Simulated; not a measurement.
# C6Sc2Al6, PBE: a self-consistent calculation at fixed positions

Program: an electronic-structure code (development build), plane waves with its own PAW datasets. The cell is a slab in vacuum. It was generated, and needn't be a real material.

## Input

Lengths are in Å, energies in eV and positions fractional. Keys for the starting density, mixing and convergence are left out.

```yaml
crystal:
  lattice:
    - [16.957731, 0.0, 0.0]
    - [-0.001504, 3.408304, 0.0]
    - [0.0, 0.0, 10.273147]
  atoms:
    - { symbol: C, position: [0.240962, 0.097891, 0.156117] }
    - { symbol: C, position: [0.760471, 0.608003, 0.031955] }
    - { symbol: C, position: [0.588538, 0.079552, 0.134313] }
    - { symbol: C, position: [0.083852, 0.546293, 0.066689] }
    - { symbol: C, position: [0.91161, 0.058896, 0.136413] }
    - { symbol: C, position: [0.407457, 0.513642, 0.040042] }
    - { symbol: Sc, position: [0.993735, 0.562336, 0.238767] }
    - { symbol: Sc, position: [0.487105, 0.58592, 0.209969] }
    - { symbol: Al, position: [0.123516, 0.159678, 0.134984] }
    - { symbol: Al, position: [0.63033, 0.536897, 0.012049] }
    - { symbol: Al, position: [0.361026, 0.067241, 0.144506] }
    - { symbol: Al, position: [0.875124, 0.59452, 0.047033] }
    - { symbol: Al, position: [0.733109, 0.064453, 0.132955] }
    - { symbol: Al, position: [0.262991, 0.561462, 0.045496] }
kpoints:
  mp_grid: { grid: [1, 5, 1], shift: [0.5, 0.5, 0.0] }
magnetization:
  spin_polarized: false
scf:
  occupations: { method: fermi_dirac }
  lower_state_search: "off"
hamiltonian:
  pseudopotentials: { kind: paw }
  xc: pbe
basis:
  ecutwfc: 420
```

## Result

- Free energy: -8986.5503 eV per cell, -641.8965 eV per atom (its zero depends on the PAW datasets)
- Energy extrapolated to zero smearing: -8986.4040 eV per cell
- Valence electrons: 64
- k-points at the start of the run: 3
- Spin: not polarised

Electrons near each atom are the smooth valence density's integral over a sphere (radii in Å: C 1.06, Sc 1.40, Al 1.40). The spheres may overlap, only waves up to 11 Å⁻¹ are summed, and the values aren't ionic charges.

| Atom | Electrons |
|---|---|
| C 1 | 3.75 |
| C 2 | 3.75 |
| C 3 | 3.45 |
| C 4 | 3.67 |
| C 5 | 3.60 |
| C 6 | 3.48 |
| Sc 7 | 9.54 |
| Sc 8 | 9.54 |
| Al 9 | 3.03 |
| Al 10 | 2.03 |
| Al 11 | 2.53 |
| Al 12 | 2.53 |
| Al 13 | 2.27 |
| Al 14 | 2.25 |

Long-wave Fourier components of the smooth valence density, as its integral over the cell times exp(-iG·r), in electrons:

| h k l | d, Å | Re | Im |
|---|---|---|---|
| 1 0 0 | 16.958 | 0.35 | -0.57 |
| 0 0 1 | 10.273 | 34.6 | -40.2 |
| 1 0 1 | 8.787 | -3.77 | -0.60 |
| 1 0 -1 | 8.787 | 0.49 | 2.11 |
| 2 0 0 | 8.479 | 13.7 | 2.52 |
| 2 0 1 | 6.539 | 1.11 | -14.9 |
| 2 0 -1 | 6.539 | -2.43 | 16.5 |
| 3 0 0 | 5.653 | 0.91 | -1.12 |
| 0 0 2 | 5.137 | -6.46 | -28.8 |
| 3 0 1 | 4.952 | 1.82 | -3.42 |
| 3 0 -1 | 4.952 | -3.58 | -2.44 |
| 1 0 2 | 4.916 | -3.17 | 3.95 |
| 1 0 -2 | 4.916 | -0.16 | 1.16 |
| 2 0 2 | 4.393 | -15.8 | -4.39 |

This state isn't known to be the ground state.
